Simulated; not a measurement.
# K2OsO2Cl4Se, PBE: a self-consistent calculation at fixed positions

Program: an electronic-structure code (development build), plane waves with its own PAW datasets. The cell is a crystal's, with a point defect. It was generated, and needn't be a real material.

## Input

Lengths are in Å, energies in eV and positions fractional. Keys for the starting density, mixing and convergence are left out.

```yaml
crystal:
  lattice:
    - [-3.621625, 3.738971, 4.650055]
    - [3.660688, -3.749061, 4.689319]
    - [3.545973, 3.673409, -4.658115]
  atoms:
    - { symbol: K, position: [0.760479, 0.260217, 0.509541] }
    - { symbol: K, position: [0.253576, 0.768074, 0.495202] }
    - { symbol: Os, position: [0.013277, 0.006003, 0.027262] }
    - { symbol: O, position: [0.205611, 0.204237, 0.005595] }
    - { symbol: O, position: [0.825045, 0.792232, 0.003339] }
    - { symbol: Cl, position: [0.255479, 0.231752, 0.501551] }
    - { symbol: Cl, position: [0.233917, 0.753564, 0.98583] }
    - { symbol: Cl, position: [0.733201, 0.733299, 0.484339] }
    - { symbol: Cl, position: [0.767432, 0.240784, 0.996398] }
    - { symbol: Se, position: [0.406422, 0.327389, 0.930619] }
kpoints:
  mp_grid: { grid: [3, 3, 4], shift: [0.0, 0.0, 0.5] }
magnetization:
  spin_polarized: false
scf:
  occupations: { method: methfessel_paxton, width: 0.2804 }
  lower_state_search: "off"
hamiltonian:
  pseudopotentials: { kind: paw }
  xc: pbe
basis:
  ecutwfc: 420
```

## Result

- Free energy: -25385.3466 eV per cell, -2538.5347 eV per atom (its zero depends on the PAW datasets)
- Energy extrapolated to zero smearing: -25385.3565 eV per cell
- Valence electrons: 90
- k-points at the start of the run: 18
- Spin: not polarised

Electrons near each atom are the smooth valence density's integral over a sphere (radii in Å: K 1.40, Os 1.40, O 0.95, Cl 1.28, Se 1.40). The spheres may overlap, only waves up to 11 Å⁻¹ are summed, and the values aren't ionic charges.

| Atom | Electrons |
|---|---|
| K 1 | 7.78 |
| K 2 | 7.79 |
| Os 3 | 15.15 |
| O 4 | 5.61 |
| O 5 | 5.61 |
| Cl 6 | 6.30 |
| Cl 7 | 6.20 |
| Cl 8 | 6.15 |
| Cl 9 | 6.24 |
| Se 10 | 14.97 |

Long-wave Fourier components of the smooth valence density, as its integral over the cell times exp(-iG·r), in electrons:

| h k l | d, Å | Re | Im |
|---|---|---|---|
| 0 1 -1 | 5.811 | 4.27 | -6.69 |
| 1 0 0 | 5.800 | 6.36 | -9.28 |
| 0 1 0 | 5.728 | 10.6 | -12.7 |
| 1 0 -1 | 5.681 | 4.81 | -1.43 |
| 1 -1 0 | 5.220 | 21.7 | -9.49 |
| 0 0 1 | 5.114 | 21.8 | 3.59 |
| 1 1 -1 | 4.670 | 16.0 | 15.9 |
| 1 -1 1 | 3.706 | 26.2 | -4.05 |
| 1 -1 -1 | 3.603 | 21.3 | -6.54 |
| 0 2 -1 | 3.494 | 11.1 | 11.9 |
| 2 0 -1 | 3.467 | 23.3 | 9.07 |
| 1 1 0 | 3.456 | 12.4 | 8.36 |
| 1 1 -2 | 3.440 | 21.6 | 8.43 |
| 1 -2 1 | 3.137 | 4.87 | 8.33 |

This state isn't known to be the ground state.
